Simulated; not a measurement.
# KRbLu2O4, PBE: a self-consistent calculation at fixed positions

Program: an electronic-structure code (development build), plane waves with its own PAW datasets. The cell is a crystal's, with a point defect. It was generated, and needn't be a real material.

## Input

Lengths are in Å, energies in eV and positions fractional. Keys for the starting density, mixing and convergence are left out.

```yaml
crystal:
  lattice:
    - [5.065596, 2.909256, -0.071797]
    - [-1.717738, 2.959843, -0.037436]
    - [1.656276, 0.869976, 6.314246]
  atoms:
    - { symbol: K, position: [0.001986, 0.987382, 0.990417] }
    - { symbol: Rb, position: [0.49745, 0.488063, 0.999119] }
    - { symbol: Lu, position: [0.996447, 0.519338, 0.504521] }
    - { symbol: Lu, position: [0.500059, 0.99331, 0.49512] }
    - { symbol: O, position: [0.28273, 0.521833, 0.672947] }
    - { symbol: O, position: [0.775145, 0.008421, 0.671957] }
    - { symbol: O, position: [0.219492, 0.008041, 0.33243] }
    - { symbol: O, position: [0.721887, 0.502211, 0.329094] }
kpoints:
  mp_grid: { grid: [3, 5, 3], shift: [0.5, 0.0, 0.5] }
magnetization:
  spin_polarized: false
scf:
  occupations: { method: methfessel_paxton, width: 0.0759 }
  lower_state_search: "off"
hamiltonian:
  pseudopotentials: { kind: paw }
  xc: pbe
total_charge: 1
basis:
  ecutwfc: 420
```

## Result

- Free energy: -36560.5976 eV per cell, -4570.0747 eV per atom (its zero depends on the PAW datasets)
- Energy extrapolated to zero smearing: -36560.5970 eV per cell
- Valence electrons: 91
- k-points at the start of the run: 23
- Spin: not polarised

Electrons near each atom are the smooth valence density's integral over a sphere (radii in Å: K 1.40, Rb 1.40, Lu 1.40, O 0.95). The spheres may overlap, only waves up to 11 Å⁻¹ are summed, and the values aren't ionic charges.

| Atom | Electrons |
|---|---|
| K 1 | 7.85 |
| Rb 2 | 7.50 |
| Lu 3 | 23.06 |
| Lu 4 | 23.09 |
| O 5 | 5.63 |
| O 6 | 5.64 |
| O 7 | 5.64 |
| O 8 | 5.64 |

Long-wave Fourier components of the smooth valence density, as its integral over the cell times exp(-iG·r), in electrons:

| h k l | d, Å | Re | Im |
|---|---|---|---|
| 0 0 1 | 6.336 | -41.0 | 0.56 |
| 1 0 0 | 5.622 | 0.18 | 0.36 |
| 1 0 1 | 4.922 | 0.55 | 0.70 |
| 1 0 -1 | 3.731 | 0.69 | -1.74 |
| 0 1 0 | 3.421 | 0.93 | 3.33 |
| 0 0 2 | 3.168 | 34.8 | 0.96 |
| 1 0 2 | 3.151 | 1.10 | -1.14 |
| 0 1 -1 | 3.039 | 1.17 | -2.18 |
| 0 1 1 | 2.983 | 0.09 | -3.46 |
| 1 1 0 | 2.925 | -20.9 | 1.42 |
| 1 -1 0 | 2.920 | -21.9 | -2.22 |
| 2 0 1 | 2.876 | -22.3 | -0.46 |
| 1 -1 1 | 2.830 | 25.3 | 0.46 |
| 2 0 0 | 2.811 | 25.4 | 0.69 |

This state isn't known to be the ground state.
